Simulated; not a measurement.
# In4B4, r2SCAN: a self-consistent calculation at fixed positions

Program: an electronic-structure code (development build), plane waves with its own PAW datasets. The cell is a known structure type with other elements put in, at an estimated volume. It was generated, and needn't be a real material.

## Input

Lengths are in Å, energies in eV and positions fractional. Keys for the starting density, mixing and convergence are left out.

```yaml
crystal:
  lattice:
    - [4.785797, 0.0, 0.0]
    - [0.0, 4.785797, 0.0]
    - [0.0, 0.0, 4.785797]
  atoms:
    - { symbol: In, position: [0.13652, 0.13652, 0.13652] }
    - { symbol: In, position: [0.36348, 0.86348, 0.63652] }
    - { symbol: In, position: [0.63652, 0.36348, 0.86348] }
    - { symbol: In, position: [0.86348, 0.63652, 0.36348] }
    - { symbol: B, position: [0.8424, 0.8424, 0.8424] }
    - { symbol: B, position: [0.6576, 0.1576, 0.3424] }
    - { symbol: B, position: [0.3424, 0.6576, 0.1576] }
    - { symbol: B, position: [0.1576, 0.3424, 0.6576] }
kpoints:
  mp_grid: { grid: [4, 4, 4], shift: [0.5, 0.5, 0.5] }
magnetization:
  spin_polarized: false
scf:
  occupations: { method: fermi_dirac }
  lower_state_search: "off"
hamiltonian:
  pseudopotentials: { kind: paw }
  xc: r2scan
basis:
  ecutwfc: 500
```

## Result

- Free energy: -23060.3878 eV per cell, -2882.5485 eV per atom (its zero depends on the PAW datasets)
- Energy extrapolated to zero smearing: -23060.3330 eV per cell
- Valence electrons: 64
- k-points at the start of the run: 4
- Spin: not polarised

Electrons near each atom are the smooth valence density's integral over a sphere (radii in Å: In 1.40, B 1.15). The spheres may overlap, only waves up to 11 Å⁻¹ are summed, and the values aren't ionic charges.

| Atom | Electrons |
|---|---|
| In 1 | 11.72 |
| In 2 | 11.72 |
| In 3 | 11.72 |
| In 4 | 11.72 |
| B 5 | 2.51 |
| B 6 | 2.51 |
| B 7 | 2.51 |
| B 8 | 2.51 |

Long-wave Fourier components of the smooth valence density, as its integral over the cell times exp(-iG·r), in electrons:

| h k l | d, Å | Re | Im |
|---|---|---|---|
| 0 1 1 | 3.384 | 0.00 | -13.5 |
| 0 1 -1 | 3.384 | 0.00 | -13.5 |
| 1 0 1 | 3.384 | 0.00 | -13.5 |
| 1 0 -1 | 3.384 | 0.00 | 13.5 |
| 1 1 0 | 3.384 | 0.00 | -13.5 |
| 1 -1 0 | 3.384 | 0.00 | -13.5 |
| 1 1 1 | 2.763 | 8.62 | 9.39 |
| 1 1 -1 | 2.763 | 8.62 | -9.39 |
| 1 -1 1 | 2.763 | 8.62 | -9.39 |
| 1 -1 -1 | 2.763 | 8.62 | 9.39 |
| 0 0 2 | 2.393 | -4.74 | 0.00 |
| 0 2 0 | 2.393 | -4.74 | 0.00 |
| 2 0 0 | 2.393 | -4.74 | 0.00 |
| 0 1 2 | 2.140 | 0.00 | -12.5 |

This state isn't known to be the ground state.
